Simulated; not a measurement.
# Rh3Bi3Y3, r2SCAN: a self-consistent calculation at fixed positions

Program: an electronic-structure code (development build), plane waves with its own PAW datasets. The cell is a known structure type with other elements put in, at an estimated volume. It was generated, and needn't be a real material.

## Input

Lengths are in Å, energies in eV and positions fractional. Keys for the starting density, mixing and convergence are left out.

```yaml
crystal:
  lattice:
    - [3.868578, 6.700569, 0.0]
    - [-3.868578, 6.700569, 0.0]
    - [0.0, 0.0, 3.74575]
  atoms:
    - { symbol: Rh, position: [0.0, 0.0, 0.5] }
    - { symbol: Bi, position: [0.245, 0.755, 0.0] }
    - { symbol: Bi, position: [0.755, 0.0, 0.0] }
    - { symbol: Bi, position: [0.0, 0.245, 0.0] }
    - { symbol: Rh, position: [0.3333, 0.3334, 0.0] }
    - { symbol: Rh, position: [0.6667, 0.6666, 0.0] }
    - { symbol: "Y", position: [0.585, 0.415, 0.5] }
    - { symbol: "Y", position: [0.415, 0.0, 0.5] }
    - { symbol: "Y", position: [0.0, 0.585, 0.5] }
kpoints:
  mp_grid: { grid: [3, 3, 5], shift: [0.0, 0.0, 0.5] }
magnetization:
  spin_polarized: false
scf:
  occupations: { method: fermi_dirac, width: 0.038 }
  lower_state_search: "off"
hamiltonian:
  pseudopotentials: { kind: paw }
  xc: r2scan
basis:
  ecutwfc: 500
```

## Result

- Free energy: -68064.9304 eV per cell, -7562.7700 eV per atom (its zero depends on the PAW datasets)
- Energy extrapolated to zero smearing: -68064.9194 eV per cell
- Valence electrons: 129
- k-points at the start of the run: 12
- Spin: not polarised

Electrons near each atom are the smooth valence density's integral over a sphere (radii in Å: Rh 1.40, Bi 1.40, Y 1.40). The spheres may overlap, only waves up to 11 Å⁻¹ are summed, and the values aren't ionic charges.

| Atom | Electrons |
|---|---|
| Rh 1 | 16.66 |
| Bi 2 | 13.10 |
| Bi 3 | 13.10 |
| Bi 4 | 13.10 |
| Rh 5 | 16.30 |
| Rh 6 | 16.30 |
| Y 7 | 8.87 |
| Y 8 | 8.87 |
| Y 9 | 8.87 |

Long-wave Fourier components of the smooth valence density, as its integral over the cell times exp(-iG·r), in electrons:

| h k l | d, Å | Re | Im |
|---|---|---|---|
| 0 1 0 | 6.701 | 7.07 | 0.00 |
| 1 0 0 | 6.701 | 7.08 | 0.00 |
| 1 1 0 | 6.701 | 7.08 | 0.00 |
| 1 2 0 | 3.869 | 21.0 | 6.53 |
| 1 -1 0 | 3.869 | 21.0 | 6.53 |
| 2 1 0 | 3.869 | 21.0 | -6.53 |
| 0 0 1 | 3.746 | 22.2 | 0.00 |
| 0 2 0 | 3.350 | 2.67 | 0.00 |
| 2 0 0 | 3.350 | 2.65 | 0.00 |
| 2 2 0 | 3.350 | 2.65 | 0.00 |
| 0 1 1 | 3.270 | -9.82 | 0.00 |
| 0 1 -1 | 3.270 | -9.82 | 0.00 |
| 1 0 1 | 3.270 | -9.81 | 0.00 |
| 1 0 -1 | 3.270 | -9.81 | 0.00 |

This state isn't known to be the ground state.
